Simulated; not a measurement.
# Ga4Ge4Li4, r2SCAN: a self-consistent calculation at fixed positions

Program: an electronic-structure code (development build), plane waves with its own PAW datasets. The cell is a slab in vacuum. It was generated, and needn't be a real material.

## Input

Lengths are in Å, energies in eV and positions fractional. Keys for the starting density, mixing and convergence are left out.

```yaml
crystal:
  lattice:
    - [4.149855, 0.0, 0.0]
    - [-0.146235, -6.855687, 0.0]
    - [0.0, 0.0, 17.969722]
  atoms:
    - { symbol: Ga, position: [0.434485, 0.061606, 0.037143] }
    - { symbol: Ga, position: [0.009091, 0.080318, 0.235118] }
    - { symbol: Ga, position: [0.953806, 0.561002, 0.099309] }
    - { symbol: Ga, position: [0.500182, 0.584864, 0.296373] }
    - { symbol: Ge, position: [0.427362, 0.441337, 0.032581] }
    - { symbol: Ge, position: [0.984693, 0.476581, 0.235565] }
    - { symbol: Ge, position: [0.940188, 0.945361, 0.096999] }
    - { symbol: Ge, position: [0.515848, 0.965257, 0.299771] }
    - { symbol: Li, position: [0.458703, 0.272399, 0.16701] }
    - { symbol: Li, position: [0.027406, 0.2911, 0.368507] }
    - { symbol: Li, position: [0.461361, 0.753995, 0.163641] }
    - { symbol: Li, position: [0.027961, 0.777312, 0.36706] }
kpoints:
  mp_grid: { grid: [4, 3, 1], shift: [0.0, 0.0, 0.0] }
magnetization:
  spin_polarized: false
scf:
  occupations: { method: cold, width: 0.2954 }
  lower_state_search: "off"
hamiltonian:
  pseudopotentials: { kind: paw }
  xc: r2scan
basis:
  ecutwfc: 500
```

## Result

- Free energy: -33193.1057 eV per cell, -2766.0921 eV per atom (its zero depends on the PAW datasets)
- Energy extrapolated to zero smearing: -33193.1010 eV per cell
- Valence electrons: 120
- k-points at the start of the run: 7
- Spin: not polarised

Electrons near each atom are the smooth valence density's integral over a sphere (radii in Å: Ga 1.40, Ge 1.40, Li 1.40). The spheres may overlap, only waves up to 11 Å⁻¹ are summed, and the values aren't ionic charges.

| Atom | Electrons |
|---|---|
| Ga 1 | 11.99 |
| Ga 2 | 12.10 |
| Ga 3 | 12.14 |
| Ga 4 | 12.16 |
| Ge 5 | 12.86 |
| Ge 6 | 13.09 |
| Ge 7 | 13.02 |
| Ge 8 | 13.02 |
| Li 9 | 2.74 |
| Li 10 | 2.38 |
| Li 11 | 2.74 |
| Li 12 | 2.51 |

Long-wave Fourier components of the smooth valence density, as its integral over the cell times exp(-iG·r), in electrons:

| h k l | d, Å | Re | Im |
|---|---|---|---|
| 0 0 1 | 17.970 | 41.4 | -82.6 |
| 0 0 2 | 8.985 | -17.9 | -24.5 |
| 0 1 0 | 6.856 | -0.46 | 0.98 |
| 0 1 1 | 6.405 | 2.74 | -5.05 |
| 0 1 -1 | 6.405 | -5.20 | -4.95 |
| 0 0 3 | 5.990 | 24.1 | -2.78 |
| 0 1 2 | 5.450 | -1.63 | -3.92 |
| 0 1 -2 | 5.450 | 2.16 | -5.85 |
| 0 1 3 | 4.511 | 5.95 | -2.94 |
| 0 1 -3 | 4.511 | -2.85 | 1.90 |
| 0 0 4 | 4.492 | 18.8 | -41.4 |
| 1 0 0 | 4.149 | 0.53 | -2.20 |
| 1 0 1 | 4.043 | 3.57 | -11.2 |
| 1 0 -1 | 4.043 | -0.84 | 4.31 |

This state isn't known to be the ground state.
